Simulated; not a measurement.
# Si2CeAg2, PBE: a self-consistent calculation at fixed positions

Program: an electronic-structure code (development build), plane waves with its own PAW datasets. The cell matches entry 1509775 of the Crystallography Open Database, at 0.997 times its volume per atom.

## Input

Lengths are in Å, energies in eV and positions fractional. Keys for the starting density, mixing and convergence are left out.

```yaml
crystal:
  lattice:
    - [0.0, 4.24294, 0.0]
    - [4.24294, 0.0, 0.0]
    - [2.12147, 2.12147, -5.314914]
  atoms:
    - { symbol: Si, position: [0.378, 0.378, 0.244] }
    - { symbol: Si, position: [0.622, 0.622, 0.756] }
    - { symbol: Ce, position: [0.0, 0.0, 0.0] }
    - { symbol: Ag, position: [0.75, 0.25, 0.5] }
    - { symbol: Ag, position: [0.25, 0.75, 0.5] }
kpoints:
  mp_grid: { grid: [5, 5, 4], shift: [0.5, 0.5, 0.0] }
magnetization:
  spin_polarized: false
scf:
  occupations: { method: fermi_dirac }
  lower_state_search: "off"
hamiltonian:
  pseudopotentials: { kind: paw }
  xc: pbe
basis:
  ecutwfc: 420
```

## Result

- Free energy: -23030.1124 eV per cell, -4606.0225 eV per atom (its zero depends on the PAW datasets)
- Energy extrapolated to zero smearing: -23029.9925 eV per cell
- Valence electrons: 58
- k-points at the start of the run: 33
- Spin: not polarised

Electrons near each atom are the smooth valence density's integral over a sphere (radii in Å: Si 1.40, Ce 1.40, Ag 1.40). The spheres may overlap, only waves up to 11 Å⁻¹ are summed, and the values aren't ionic charges.

| Atom | Electrons |
|---|---|
| Si 1 | 3.46 |
| Si 2 | 3.46 |
| Ce 3 | 9.28 |
| Ag 4 | 18.35 |
| Ag 5 | 18.35 |

Long-wave Fourier components of the smooth valence density, as its integral over the cell times exp(-iG·r), in electrons:

| h k l | d, Å | Re | Im |
|---|---|---|---|
| 0 0 1 | 5.315 | -24.1 | 0.00 |
| 0 1 0 | 3.941 | 3.81 | 0.00 |
| 0 1 1 | 3.941 | 3.81 | 0.00 |
| 1 0 0 | 3.941 | 3.81 | 0.00 |
| 1 0 1 | 3.941 | 3.81 | 0.00 |
| 1 1 1 | 3.000 | -18.6 | 0.00 |
| 1 -1 0 | 3.000 | -18.6 | 0.00 |
| 0 1 2 | 2.720 | 4.80 | 0.00 |
| 0 1 -1 | 2.720 | 4.80 | 0.00 |
| 1 0 2 | 2.720 | 4.80 | 0.00 |
| 1 0 -1 | 2.720 | 4.80 | 0.00 |
| 0 0 2 | 2.658 | 25.0 | 0.00 |
| 1 1 0 | 2.613 | 26.0 | 0.00 |
| 1 1 2 | 2.613 | 26.0 | 0.00 |

This state isn't known to be the ground state.
